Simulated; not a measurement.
# GeAg2S4Ba, PBE: a self-consistent calculation at fixed positions

Program: an electronic-structure code (development build), plane waves with its own PAW datasets. The cell is strained, with displaced atoms. It was generated, and needn't be a real material.

## Input

Lengths are in Å, energies in eV and positions fractional. Keys for the starting density, mixing and convergence are left out.

```yaml
crystal:
  lattice:
    - [-3.611089, 3.476905, 4.054736]
    - [3.662989, -3.44624, 4.072822]
    - [3.504658, 3.33981, -4.028619]
  atoms:
    - { symbol: Ge, position: [0.47674, 0.497279, 0.983505] }
    - { symbol: Ag, position: [0.773993, 0.261047, 0.503093] }
    - { symbol: Ag, position: [0.230169, 0.725009, 0.460378] }
    - { symbol: S, position: [0.536887, 0.533861, 0.391992] }
    - { symbol: S, position: [0.505288, 0.848559, 0.998807] }
    - { symbol: S, position: [0.110607, 0.156766, 0.592629] }
    - { symbol: S, position: [0.870225, 0.481127, 0.018272] }
    - { symbol: Ba, position: [0.015247, 0.000493, 0.00116] }
kpoints:
  mp_grid: { grid: [4, 4, 4], shift: [0.5, 0.5, 0.5] }
magnetization:
  spin_polarized: false
scf:
  occupations: { method: fermi_dirac, width: 0.0407 }
  lower_state_search: "off"
hamiltonian:
  pseudopotentials: { kind: paw }
  xc: pbe
basis:
  ecutwfc: 420
```

## Result

- Free energy: -29039.4286 eV per cell, -3629.9286 eV per atom (its zero depends on the PAW datasets)
- Energy extrapolated to zero smearing: -29039.4286 eV per cell
- Valence electrons: 86
- k-points at the start of the run: 32
- Spin: not polarised

Electrons near each atom are the smooth valence density's integral over a sphere (radii in Å: Ge 1.40, Ag 1.40, S 1.32, Ba 1.40). The spheres may overlap, only waves up to 11 Å⁻¹ are summed, and the values aren't ionic charges.

| Atom | Electrons |
|---|---|
| Ge 1 | 13.04 |
| Ag 2 | 18.07 |
| Ag 3 | 18.03 |
| S 4 | 5.29 |
| S 5 | 5.35 |
| S 6 | 5.39 |
| S 7 | 5.35 |
| Ba 8 | 7.33 |

Long-wave Fourier components of the smooth valence density, as the integral over the cell of the density times exp(-iG·r), in electrons:

| h k l | d, Å | Re | Im |
|---|---|---|---|
| 0 1 0 | 5.409 | -13.0 | -0.04 |
| 1 0 -1 | 5.341 | -9.13 | -0.29 |
| 1 0 0 | 5.242 | -3.11 | -0.77 |
| 0 1 -1 | 5.201 | -9.13 | 1.98 |
| 1 -1 0 | 5.015 | -11.3 | 4.84 |
| 0 0 1 | 4.864 | -12.0 | -3.32 |
| 1 1 -1 | 4.063 | -21.2 | 3.16 |
| 1 -1 -1 | 3.582 | 33.6 | -4.95 |
| 1 -1 1 | 3.407 | 31.1 | 3.34 |
| 0 2 -1 | 3.162 | 39.5 | 7.73 |
| 2 0 -1 | 3.152 | 38.1 | 4.85 |
| 1 1 0 | 3.141 | 37.4 | -6.63 |
| 1 1 -2 | 3.097 | 37.5 | -14.7 |
| 1 -2 0 | 2.995 | -2.50 | 4.35 |

This state isn't known to be the ground state.
